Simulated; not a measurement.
# O2Se2La2Cu2, r2SCAN with spin-orbit coupling: a self-consistent calculation at fixed positions

Program: an electronic-structure code (development build), plane waves with its own PAW datasets. The cell is a known structure type with other elements put in, at an estimated volume. It was generated, and needn't be a real material.

## Input

Lengths are in Å, energies in eV and positions fractional. Keys for the starting density, mixing and convergence are left out.

```yaml
crystal:
  lattice:
    - [4.14764, 0.0, 0.0]
    - [0.0, 4.14764, 0.0]
    - [0.0, 0.0, 8.840096]
  atoms:
    - { symbol: O, position: [0.25, 0.75, 0.0] }
    - { symbol: O, position: [0.75, 0.25, 0.0] }
    - { symbol: Se, position: [0.25, 0.25, 0.661] }
    - { symbol: Se, position: [0.75, 0.75, 0.339] }
    - { symbol: La, position: [0.25, 0.25, 0.1478] }
    - { symbol: La, position: [0.75, 0.75, 0.8522] }
    - { symbol: Cu, position: [0.25, 0.75, 0.5], spin: 1, spin_axis: [0.0, 0.0, 1.0] }
    - { symbol: Cu, position: [0.75, 0.25, 0.5], spin: 1, spin_axis: [0.0, 0.0, 1.0] }
kpoints:
  mp_grid: { grid: [4, 4, 2], shift: [0.5, 0.5, 0.5] }
magnetization:
  noncollinear: true
  spin_orbit: true
scf:
  occupations: { method: fermi_dirac }
hamiltonian:
  pseudopotentials: { kind: paw_fr }
  xc: r2scan
basis:
  ecutwfc: 500
```

## Result

- Free energy: -37859.5832 eV per cell, -4732.4479 eV per atom (its zero depends on the PAW datasets)
- Energy extrapolated to zero smearing: -37859.5832 eV per cell
- Valence electrons: 104
- k-points at the start of the run: 3
- Spin: spinor wavefunctions, with every site's spin moment under 0.01 μB

Electrons near each atom are the smooth valence density's integral over a sphere (radii in Å: O 0.95, Se 1.40, La 1.40, Cu 1.40). The spheres may overlap, only waves up to 11 Å⁻¹ are summed, and the values aren't ionic charges.

| Atom | Electrons |
|---|---|
| O 1 | 5.68 |
| O 2 | 5.68 |
| Se 3 | 15.27 |
| Se 4 | 15.27 |
| La 5 | 8.12 |
| La 6 | 8.12 |
| Cu 7 | 18.55 |
| Cu 8 | 18.55 |

Long-wave Fourier components of the smooth valence density, as its integral over the cell times exp(-iG·r), in electrons:

| h k l | d, Å | Re | Im |
|---|---|---|---|
| 0 0 1 | 8.840 | -29.6 | 0.00 |
| 0 0 2 | 4.420 | 28.9 | 0.00 |
| 0 1 1 | 3.755 | 12.3 | 0.00 |
| 0 1 -1 | 3.755 | -12.3 | 0.00 |
| 1 0 1 | 3.755 | 12.3 | 0.00 |
| 1 0 -1 | 3.755 | -12.3 | 0.00 |
| 0 1 2 | 3.025 | -27.5 | 0.00 |
| 0 1 -2 | 3.025 | 27.5 | 0.00 |
| 1 0 2 | 3.025 | -27.5 | 0.00 |
| 1 0 -2 | 3.025 | 27.5 | 0.00 |
| 0 0 3 | 2.947 | -5.76 | 0.00 |
| 1 1 0 | 2.933 | 8.75 | 0.00 |
| 1 -1 0 | 2.933 | -8.75 | 0.00 |
| 1 1 1 | 2.784 | -12.7 | 0.00 |

This state isn't known to be the ground state.
